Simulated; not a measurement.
# F6AsK, r2SCAN: a self-consistent calculation at fixed positions

Program: an electronic-structure code (development build), plane waves with its own PAW datasets. The cell is strained, with displaced atoms. It was generated, and needn't be a real material.

## Input

Lengths are in Å, energies in eV and positions fractional. Keys for the starting density, mixing and convergence are left out.

```yaml
crystal:
  lattice:
    - [3.860924, 2.044475, 2.28345]
    - [-3.949868, 2.155361, 2.32144]
    - [0.051558, -4.251721, 2.348104]
  atoms:
    - { symbol: F, position: [0.263307, 0.280825, 0.916425] }
    - { symbol: F, position: [0.936824, 0.27064, 0.258418] }
    - { symbol: F, position: [0.267349, 0.913455, 0.25205] }
    - { symbol: F, position: [0.72214, 0.722615, 0.085092] }
    - { symbol: F, position: [0.097417, 0.740382, 0.724379] }
    - { symbol: F, position: [0.722401, 0.090366, 0.729963] }
    - { symbol: As, position: [0.994553, 0.999591, 0.982543] }
    - { symbol: K, position: [0.463366, 0.481205, 0.472059] }
kpoints:
  mp_grid: { grid: [4, 4, 4], shift: [0.0, 0.5, 0.0] }
magnetization:
  spin_polarized: false
scf:
  occupations: { method: fermi_dirac }
  lower_state_search: "off"
hamiltonian:
  pseudopotentials: { kind: paw }
  xc: r2scan
basis:
  ecutwfc: 500
```

## Result

- Free energy: -11267.7718 eV per cell, -1408.4715 eV per atom (its zero depends on the PAW datasets)
- Energy extrapolated to zero smearing: -11267.7718 eV per cell
- Valence electrons: 66
- k-points at the start of the run: 32
- Spin: not polarised

Electrons near each atom are the smooth valence density's integral over a sphere (radii in Å: F 0.96, As 1.40, K 1.40). The spheres may overlap, only waves up to 11 Å⁻¹ are summed, and the values aren't ionic charges.

| Atom | Electrons |
|---|---|
| F 1 | 6.73 |
| F 2 | 6.71 |
| F 3 | 6.68 |
| F 4 | 6.68 |
| F 5 | 6.68 |
| F 6 | 6.67 |
| As 7 | 15.23 |
| K 8 | 7.82 |

Long-wave Fourier components of the smooth valence density, as the integral over the cell of the density times exp(-iG·r), in electrons:

| h k l | d, Å | Re | Im |
|---|---|---|---|
| 0 1 0 | 4.842 | 12.6 | -0.84 |
| 1 0 0 | 4.734 | 13.0 | -2.50 |
| 0 0 1 | 4.723 | 14.0 | -0.11 |
| 1 -1 0 | 3.904 | 14.6 | 1.87 |
| 0 1 -1 | 3.768 | 13.9 | -2.01 |
| 1 0 -1 | 3.676 | 14.5 | -0.03 |
| 0 1 1 | 3.093 | 12.8 | 2.54 |
| 1 0 1 | 3.088 | 12.3 | 2.41 |
| 1 -1 1 | 3.031 | 15.6 | -0.58 |
| 1 1 0 | 3.030 | 12.8 | 1.17 |
| 1 -1 -1 | 2.988 | 14.7 | 1.11 |
| 1 1 -1 | 2.872 | 15.9 | -3.95 |
| 0 2 0 | 2.421 | -1.74 | 1.73 |
| 1 -2 0 | 2.412 | -14.1 | -0.08 |

This state isn't known to be the ground state.
